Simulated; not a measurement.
# K2CaC2O6, a composed functional: a self-consistent calculation at fixed positions

Program: an electronic-structure code (development build), plane waves with its own PAW datasets. The cell matches entry 9009292 of the Crystallography Open Database, at 1.049 times its volume per atom.

## Input

Lengths are in Å, energies in eV and positions fractional. Keys for the starting density, mixing and convergence are left out.

```yaml
crystal:
  lattice:
    - [5.473805, 0.0, 0.0]
    - [-2.736902, 4.740455, 0.0]
    - [-2.736902, 1.580148, 6.150872]
  atoms:
    - { symbol: K, position: [0.20909, 0.79091, 0.62727] }
    - { symbol: K, position: [0.79091, 0.20909, 0.37273] }
    - { symbol: Ca, position: [0.0, 0.0, 0.0] }
    - { symbol: C, position: [0.58945, 0.41055, 0.76835] }
    - { symbol: C, position: [0.41055, 0.58945, 0.23165] }
    - { symbol: O, position: [0.72499, 0.27501, 0.76208] }
    - { symbol: O, position: [0.72499, 0.6879, 0.76208] }
    - { symbol: O, position: [0.3121, 0.27501, 0.76208] }
    - { symbol: O, position: [0.27501, 0.72499, 0.23792] }
    - { symbol: O, position: [0.6879, 0.72499, 0.23792] }
    - { symbol: O, position: [0.27501, 0.3121, 0.23792] }
kpoints:
  mp_grid: { grid: [4, 4, 3], shift: [0.5, 0.5, 0.0] }
magnetization:
  spin_polarized: false
scf:
  occupations: { method: fermi_dirac }
  lower_state_search: "off"
hamiltonian:
  pseudopotentials: { kind: paw }
  xc: { exchange: slater, correlation: lyp }
basis:
  ecutwfc: 420
```

## Result

- Free energy: -8478.9577 eV per cell, -770.8143 eV per atom (its zero depends on the PAW datasets)
- Energy extrapolated to zero smearing: -8478.9577 eV per cell
- Valence electrons: 72
- k-points at the start of the run: 16
- Spin: not polarised

Electrons near each atom are the smooth valence density's integral over a sphere (radii in Å: K 1.40, Ca 1.40, C 1.06, O 0.95). The spheres may overlap, only waves up to 11 Å⁻¹ are summed, and the values aren't ionic charges.

| Atom | Electrons |
|---|---|
| K 1 | 7.83 |
| K 2 | 7.83 |
| Ca 3 | 8.53 |
| C 4 | 5.72 |
| C 5 | 5.72 |
| O 6 | 5.87 |
| O 7 | 5.87 |
| O 8 | 5.87 |
| O 9 | 5.87 |
| O 10 | 5.87 |
| O 11 | 5.87 |

Long-wave Fourier components of the smooth valence density, as its integral over the cell times exp(-iG·r), in electrons:

| h k l | d, Å | Re | Im |
|---|---|---|---|
| 0 0 1 | 6.151 | 1.12 | 0.00 |
| 0 1 0 | 4.591 | -1.41 | 0.00 |
| 1 0 0 | 4.591 | -1.41 | 0.00 |
| 1 -1 -1 | 4.591 | -1.41 | 0.00 |
| 0 1 1 | 4.216 | 8.62 | 0.00 |
| 1 0 -1 | 4.216 | 8.62 | 0.00 |
| 1 -1 0 | 4.216 | 8.62 | 0.00 |
| 0 1 -1 | 3.306 | -1.41 | 0.00 |
| 1 0 1 | 3.306 | -1.41 | 0.00 |
| 1 -1 -2 | 3.306 | -1.41 | 0.00 |
| 0 0 2 | 3.075 | -25.6 | 0.00 |
| 1 0 -2 | 2.912 | 25.9 | 0.00 |
| 0 1 2 | 2.912 | 25.9 | 0.00 |
| 1 -1 1 | 2.912 | 25.9 | 0.00 |

This state isn't known to be the ground state.
